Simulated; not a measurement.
# Si4Cu4Tb3, a composed functional +U: a self-consistent calculation at fixed positions

Program: an electronic-structure code (development build), plane waves with its own PAW datasets. The cell is strained, with displaced atoms. It was generated, and needn't be a real material.

## Input

Lengths are in Å, energies in eV and positions fractional. Keys for the starting density, mixing and convergence are left out.

```yaml
crystal:
  lattice:
    - [-0.039745, -0.022248, 4.173188]
    - [-0.036129, -6.580694, 0.035221]
    - [6.996873, 3.339349, -2.170174]
  atoms:
    - { symbol: Si, position: [0.207151, 0.71292, 0.440853], spin: 0.0 }
    - { symbol: Si, position: [0.793406, 0.333484, 0.575205], spin: 0.0 }
    - { symbol: Cu, position: [0.298845, 0.143802, 0.632674], spin: 0.7 }
    - { symbol: Cu, position: [0.631112, 0.797142, 0.322002], spin: 0.7 }
    - { symbol: Cu, position: [0.376543, 0.50217, 0.637366], spin: 0.7 }
    - { symbol: Cu, position: [0.683044, 0.482009, 0.33925], spin: 0.7 }
    - { symbol: Si, position: [0.486394, 0.824719, 0.984345], spin: 0.0 }
    - { symbol: Si, position: [0.496109, 0.159343, 0.00218], spin: 0.0 }
    - { symbol: Tb, position: [0.072889, 0.141004, 0.252413], spin: 4.2 }
    - { symbol: Tb, position: [0.857757, 0.878533, 0.743162], spin: -4.2 }
    - { symbol: Tb, position: [0.981858, 0.519257, 0.999125], spin: 4.2 }
  symmetry: { detect: false, time_reversal: true }
kpoints:
  mp_grid: { grid: [5, 3, 3], shift: [0.0, 0.5, 0.5] }
magnetization:
  spin_polarized: true
scf:
  occupations: { method: fermi_dirac }
hamiltonian:
  pseudopotentials: { kind: paw }
  xc: { exchange: { slater: 0.65, rpw86: 0.35 }, correlation: lyp }
  hubbard:
    projectors: all-electron-ortho-atomic
    sites:
      - { species: Cu, l: d, u_eff: 4.64 }
      - { species: Tb, l: f, u_eff: 3.84 }
basis:
  ecutwfc: 420
```

## Result

- Free energy: -58052.6030 eV per cell, -5277.5094 eV per atom (its zero depends on the PAW datasets)
- Energy extrapolated to zero smearing: -58052.5491 eV per cell
- Valence electrons: 149
- k-points at the start of the run: 23
- Spin: collinear
- Total spin moment of the cell: about 6.2 μB

Electrons near each atom are the smooth valence density's integral over a sphere (radii in Å: Si 1.40, Cu 1.40, Tb 1.40). The spheres may overlap, only waves up to 11 Å⁻¹ are summed, and the values aren't ionic charges. The spin moments are the program's own, from other spheres that don't overlap.

| Atom | Electrons | Spin moment, μB |
|---|---|---|
| Si 1 | 3.51 | 0.00 |
| Si 2 | 3.65 | 0.00 |
| Cu 3 | 18.67 | 0.00 |
| Cu 4 | 18.85 | 0.00 |
| Cu 5 | 19.04 | 0.00 |
| Cu 6 | 19.06 | 0.00 |
| Si 7 | 3.67 | -0.01 |
| Si 8 | 3.66 | -0.01 |
| Tb 9 | 16.83 | 6.01 |
| Tb 10 | 16.83 | -6.04 |
| Tb 11 | 16.70 | 6.04 |

Long-wave Fourier components of the smooth valence density, as its integral over the cell times exp(-iG·r), in electrons:

| h k l | d, Å | Re | Im |
|---|---|---|---|
| 0 0 1 | 6.958 | -24.7 | -3.77 |
| 0 1 -1 | 5.973 | -2.29 | -1.69 |
| 0 1 0 | 5.924 | -12.3 | 2.33 |
| 1 0 -1 | 4.018 | 2.53 | 6.50 |
| 1 0 0 | 3.976 | -2.26 | 5.97 |
| 0 1 -2 | 3.811 | -0.49 | 0.55 |
| 0 1 1 | 3.772 | 2.17 | 9.17 |
| 1 1 -1 | 3.541 | 33.6 | 7.22 |
| 1 -1 0 | 3.507 | 39.3 | 0.32 |
| 0 0 2 | 3.479 | -27.7 | -5.11 |
| 0 2 -1 | 3.290 | 5.89 | -10.2 |
| 1 1 -2 | 3.184 | -31.0 | 8.75 |
| 1 -1 -1 | 3.145 | -33.6 | -3.64 |
| 1 0 -2 | 3.132 | 45.2 | -13.8 |

This state isn't known to be the ground state. An open f shell has many self-consistent states, and a run often ends in a higher one.
